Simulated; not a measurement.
# Li6Hg2, a composed functional: a self-consistent calculation at fixed positions

Program: an electronic-structure code (development build), plane waves with its own PAW datasets. The cell is a crystal's, with a point defect. It was generated, and needn't be a real material.

## Input

Lengths are in Å, energies in eV and positions fractional. Keys for the starting density, mixing and convergence are left out.

```yaml
crystal:
  lattice:
    - [-3.352379, 0.072847, 3.39766]
    - [3.255576, -0.050576, 3.300857]
    - [-0.123423, 6.625432, 0.022271]
  atoms:
    - { symbol: Li, position: [0.993026, 0.504499, 0.246759] }
    - { symbol: Li, position: [0.499989, 0.000133, 0.760544] }
    - { symbol: Li, position: [0.00145, 0.495186, 0.764634] }
    - { symbol: Hg, position: [0.497833, 0.979988, 0.260532] }
    - { symbol: Li, position: [0.016642, 0.980858, 0.000311] }
    - { symbol: Hg, position: [0.507567, 0.517014, 0.496265] }
    - { symbol: Li, position: [0.995373, 0.994975, 0.492911] }
    - { symbol: Li, position: [0.486686, 0.505409, 0.00182] }
kpoints:
  mp_grid: { grid: [2, 2, 2], shift: [0, 0, 0] }
magnetization:
  spin_polarized: false
scf:
  occupations: { method: fermi_dirac }
hamiltonian:
  pseudopotentials: { kind: paw }
  xc: { exchange: pbe, correlation: pbe, exx: { coeff: 0.329 } }
basis:
  ecutwfc: 420
```

## Result

The hybrid ran on the mesh above. Its free energy and density were then corrected to a 4×4×3 mesh, by adding the change that a PBE run showed between the two meshes.

- Free energy: -28858.2986 eV per cell, -3607.2873 eV per atom (its zero depends on the PAW datasets)
- Valence electrons: 58
- k-points at the start of the run: 8
- Spin: not polarised

Electrons near each atom are the smooth valence density's integral over a sphere (radii in Å: Li 1.40, Hg 1.40). The spheres may overlap, only waves up to 11 Å⁻¹ are summed, and the values aren't ionic charges.

| Atom | Electrons |
|---|---|
| Li 1 | 2.59 |
| Li 2 | 2.58 |
| Li 3 | 2.58 |
| Hg 4 | 18.64 |
| Li 5 | 2.60 |
| Hg 6 | 18.63 |
| Li 7 | 2.58 |
| Li 8 | 2.60 |

Long-wave Fourier components of the smooth valence density, as its integral over the cell times exp(-iG·r), in electrons:

| h k l | d, Å | Re | Im |
|---|---|---|---|
| 0 0 1 | 6.622 | -16.1 | -15.9 |
| 1 0 0 | 4.771 | -28.1 | 0.26 |
| 0 1 0 | 4.635 | -0.06 | 4.20 |
| 1 0 1 | 3.929 | 13.9 | 12.0 |
| 0 1 -1 | 3.837 | 9.55 | 10.9 |
| 1 0 -1 | 3.815 | 13.8 | -14.0 |
| 0 1 1 | 3.759 | 13.5 | -13.6 |
| 1 1 0 | 3.348 | -0.04 | -3.81 |
| 0 0 2 | 3.311 | 0.17 | 2.91 |
| 1 -1 0 | 3.301 | 0.00 | 2.03 |
| 1 -1 1 | 2.999 | -8.99 | 9.17 |
| 1 1 1 | 2.995 | -11.8 | 12.1 |
| 1 1 -1 | 2.981 | -8.21 | -8.05 |
| 1 -1 -1 | 2.912 | -11.1 | -10.8 |

This state isn't known to be the ground state.
